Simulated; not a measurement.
# Ru2Co4, a composed functional: a self-consistent calculation at fixed positions

Program: an electronic-structure code (development build), plane waves with its own PAW datasets. The cell is a slab in vacuum. It was generated, and needn't be a real material.

## Input

Lengths are in Å, energies in eV and positions fractional. Keys for the starting density, mixing and convergence are left out.

```yaml
crystal:
  lattice:
    - [4.551304, 0.0, 0.0]
    - [2.257111, 3.960453, 0.0]
    - [0.0, 0.0, 14.950685]
  atoms:
    - { symbol: Ru, position: [0.056114, 0.061705, 0.048248] }
    - { symbol: Ru, position: [0.415201, 0.378766, 0.109364] }
    - { symbol: Co, position: [0.919487, 0.873977, 0.20624] }
    - { symbol: Co, position: [0.731303, 0.728032, 0.078056] }
    - { symbol: Co, position: [0.917441, 0.383384, 0.203687] }
    - { symbol: Co, position: [0.427867, 0.880425, 0.202957] }
kpoints:
  mp_grid: { grid: [5, 5, 1], shift: [0.5, 0.0, 0.0] }
magnetization:
  spin_polarized: false
scf:
  occupations: { method: fermi_dirac }
  lower_state_search: "off"
hamiltonian:
  pseudopotentials: { kind: paw }
  xc: { exchange: b88, correlation: pbe }
basis:
  ecutwfc: 420
```

## Result

- Free energy: -32318.2116 eV per cell, -5386.3686 eV per atom (its zero depends on the PAW datasets)
- Energy extrapolated to zero smearing: -32317.9486 eV per cell
- Valence electrons: 100
- k-points at the start of the run: 13
- Spin: not polarised

Electrons near each atom are the smooth valence density's integral over a sphere (radii in Å: Ru 1.40, Co 1.39). The spheres may overlap, only waves up to 11 Å⁻¹ are summed, and the values aren't ionic charges.

| Atom | Electrons |
|---|---|
| Ru 1 | 14.90 |
| Ru 2 | 15.03 |
| Co 3 | 16.94 |
| Co 4 | 16.85 |
| Co 5 | 16.94 |
| Co 6 | 17.00 |

Long-wave Fourier components of the smooth valence density, as its integral over the cell times exp(-iG·r), in electrons:

| h k l | d, Å | Re | Im |
|---|---|---|---|
| 0 0 1 | 14.951 | 56.0 | -70.7 |
| 0 0 2 | 7.475 | -16.7 | -62.2 |
| 0 0 3 | 4.984 | -31.0 | -7.61 |
| 0 1 0 | 3.961 | 10.0 | 11.6 |
| 1 0 0 | 3.954 | 11.0 | 11.6 |
| 1 1 0 | 3.938 | -7.48 | -13.0 |
| 0 1 1 | 3.828 | 14.5 | -1.56 |
| 0 1 -1 | 3.828 | -5.22 | 10.9 |
| 1 0 1 | 3.823 | 13.2 | -1.54 |
| 1 0 -1 | 3.823 | -4.63 | 13.4 |
| 1 1 1 | 3.808 | -12.2 | 1.32 |
| 1 1 -1 | 3.808 | 6.05 | -13.0 |
| 0 0 4 | 3.738 | 4.98 | 10.1 |
| 0 1 2 | 3.500 | 4.39 | -7.22 |

This state isn't known to be the ground state.
